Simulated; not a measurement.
# Fe2N4C2, PBE: a self-consistent calculation at fixed positions

Program: an electronic-structure code (development build), plane waves with its own PAW datasets. The cell is disordered. It was generated, and needn't be a real material.

## Input

Lengths are in Å, energies in eV and positions fractional. Keys for the starting density, mixing and convergence are left out.

```yaml
crystal:
  lattice:
    - [4.987769, 0.316691, 0.550985]
    - [-0.732912, 4.271771, 0.741867]
    - [0.038679, 0.136299, 4.466352]
  atoms:
    - { symbol: Fe, position: [0.530731, 0.272221, 0.062198] }
    - { symbol: Fe, position: [0.351513, 0.827509, 0.731196] }
    - { symbol: "N", position: [0.935685, 0.621087, 0.057264] }
    - { symbol: "N", position: [0.803828, 0.423731, 0.538693] }
    - { symbol: "N", position: [0.188836, 0.330488, 0.478497] }
    - { symbol: "N", position: [0.021031, 0.873051, 0.370252] }
    - { symbol: C, position: [0.599063, 0.734398, 0.271492] }
    - { symbol: C, position: [0.979218, 0.117191, 0.898953] }
kpoints:
  mp_grid: { grid: [4, 4, 4], shift: [0.5, 0.0, 0.0] }
magnetization:
  spin_polarized: false
scf:
  occupations: { method: fermi_dirac }
  lower_state_search: "off"
hamiltonian:
  pseudopotentials: { kind: paw }
  xc: pbe
basis:
  ecutwfc: 420
```

## Result

- Free energy: -10972.4833 eV per cell, -1371.5604 eV per atom (its zero depends on the PAW datasets)
- Energy extrapolated to zero smearing: -10972.2695 eV per cell
- Valence electrons: 60
- k-points at the start of the run: 32
- Spin: not polarised

Electrons near each atom are the smooth valence density's integral over a sphere (radii in Å: Fe 1.40, N 1.02, C 1.06). The spheres may overlap, only waves up to 11 Å⁻¹ are summed, and the values aren't ionic charges.

| Atom | Electrons |
|---|---|
| Fe 1 | 15.05 |
| Fe 2 | 14.99 |
| N 3 | 4.33 |
| N 4 | 4.26 |
| N 5 | 4.28 |
| N 6 | 4.24 |
| C 7 | 3.16 |
| C 8 | 3.06 |

Long-wave Fourier components of the smooth valence density, as the integral over the cell of the density times exp(-iG·r), in electrons:

| h k l | d, Å | Re | Im |
|---|---|---|---|
| 1 0 0 | 4.960 | -10.2 | -5.05 |
| 0 0 1 | 4.338 | 5.80 | 3.02 |
| 0 1 0 | 4.284 | 0.63 | -0.20 |
| 1 0 1 | 3.519 | 0.98 | 2.31 |
| 1 -1 0 | 3.439 | -9.12 | -12.3 |
| 0 1 1 | 3.428 | -9.26 | -2.69 |
| 1 1 0 | 3.076 | 6.20 | -2.30 |
| 1 0 -1 | 3.060 | -19.3 | 7.45 |
| 1 1 1 | 2.848 | 17.6 | 17.3 |
| 1 -1 -1 | 2.793 | 6.31 | 2.08 |
| 0 1 -1 | 2.772 | 8.39 | -13.4 |
| 1 -1 1 | 2.606 | -7.10 | -22.0 |
| 2 0 0 | 2.480 | 8.82 | 5.69 |
| 2 0 1 | 2.296 | 0.62 | -10.0 |

This state isn't known to be the ground state. Spin polarisation was switched off, and a magnetic state may lie much lower.
